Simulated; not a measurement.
# TeK2As6, PBE: a self-consistent calculation at fixed positions

Program: an electronic-structure code (development build), plane waves with its own PAW datasets. The cell is a slab in vacuum. It was generated, and needn't be a real material.

## Input

Lengths are in Å, energies in eV and positions fractional. Keys for the starting density, mixing and convergence are left out.

```yaml
crystal:
  lattice:
    - [6.93466, 0.0, 0.0]
    - [3.596898, -5.989329, 0.0]
    - [0.0, 0.0, 19.90591989]
  atoms:
    - { symbol: Te, position: [0.832547, 0.827659, 0.49438851] }
    - { symbol: K, position: [0.528286, 0.47293, 0.57299135] }
    - { symbol: K, position: [0.168395, 0.171885, 0.43016083] }
    - { symbol: As, position: [0.519633, 0.991941, 0.56758898] }
    - { symbol: As, position: [0.168198, 0.658139, 0.42857601] }
    - { symbol: As, position: [0.021448, 0.968749, 0.56593692] }
    - { symbol: As, position: [0.016287, 0.482855, 0.56596836] }
    - { symbol: As, position: [0.680897, 0.655278, 0.42700865] }
    - { symbol: As, position: [0.657294, 0.151923, 0.43395393] }
kpoints:
  mp_grid: { grid: [3, 3, 1], shift: [0.5, 0.5, 0.0] }
magnetization:
  spin_polarized: false
scf:
  occupations: { method: gaussian, width: 0.0492 }
  lower_state_search: "off"
hamiltonian:
  pseudopotentials: { kind: paw }
  xc: pbe
efield:
  axis: 3
  dipole_correction: true
basis:
  ecutwfc: 420
```

## Result

- Free energy: -39183.6878 eV per cell, -4353.7431 eV per atom (its zero depends on the PAW datasets)
- Energy extrapolated to zero smearing: -39183.6813 eV per cell
- Valence electrons: 124
- k-points at the start of the run: 5
- Spin: not polarised

Electrons near each atom are the smooth valence density's integral over a sphere (radii in Å: Te 1.40, K 1.40, As 1.40). The spheres may overlap, only waves up to 11 Å⁻¹ are summed, and the values aren't ionic charges.

| Atom | Electrons |
|---|---|
| Te 1 | 14.87 |
| K 2 | 7.84 |
| K 3 | 7.86 |
| As 4 | 13.93 |
| As 5 | 13.89 |
| As 6 | 13.84 |
| As 7 | 13.81 |
| As 8 | 13.93 |
| As 9 | 14.03 |

Long-wave Fourier components of the smooth valence density, as its integral over the cell times exp(-iG·r), in electrons:

| h k l | d, Å | Re | Im |
|---|---|---|---|
| 0 0 1 | 19.906 | -113 | -1.33 |
| 0 0 2 | 9.953 | 81.7 | 2.12 |
| 0 0 3 | 6.635 | -40.1 | -2.10 |
| 1 1 0 | 6.058 | -13.1 | 19.8 |
| 0 1 0 | 5.989 | 8.68 | 17.4 |
| 1 0 0 | 5.945 | 9.96 | 16.8 |
| 1 1 1 | 5.795 | 14.6 | -20.8 |
| 1 1 -1 | 5.795 | 10.3 | -17.1 |
| 0 1 1 | 5.735 | -5.84 | -12.6 |
| 0 1 -1 | 5.735 | -11.4 | -20.3 |
| 1 0 1 | 5.696 | -7.16 | -13.3 |
| 1 0 -1 | 5.696 | -12.2 | -18.9 |
| 1 1 2 | 5.175 | -14.6 | 20.0 |
| 1 1 -2 | 5.175 | -6.63 | 13.1 |

This state isn't known to be the ground state.
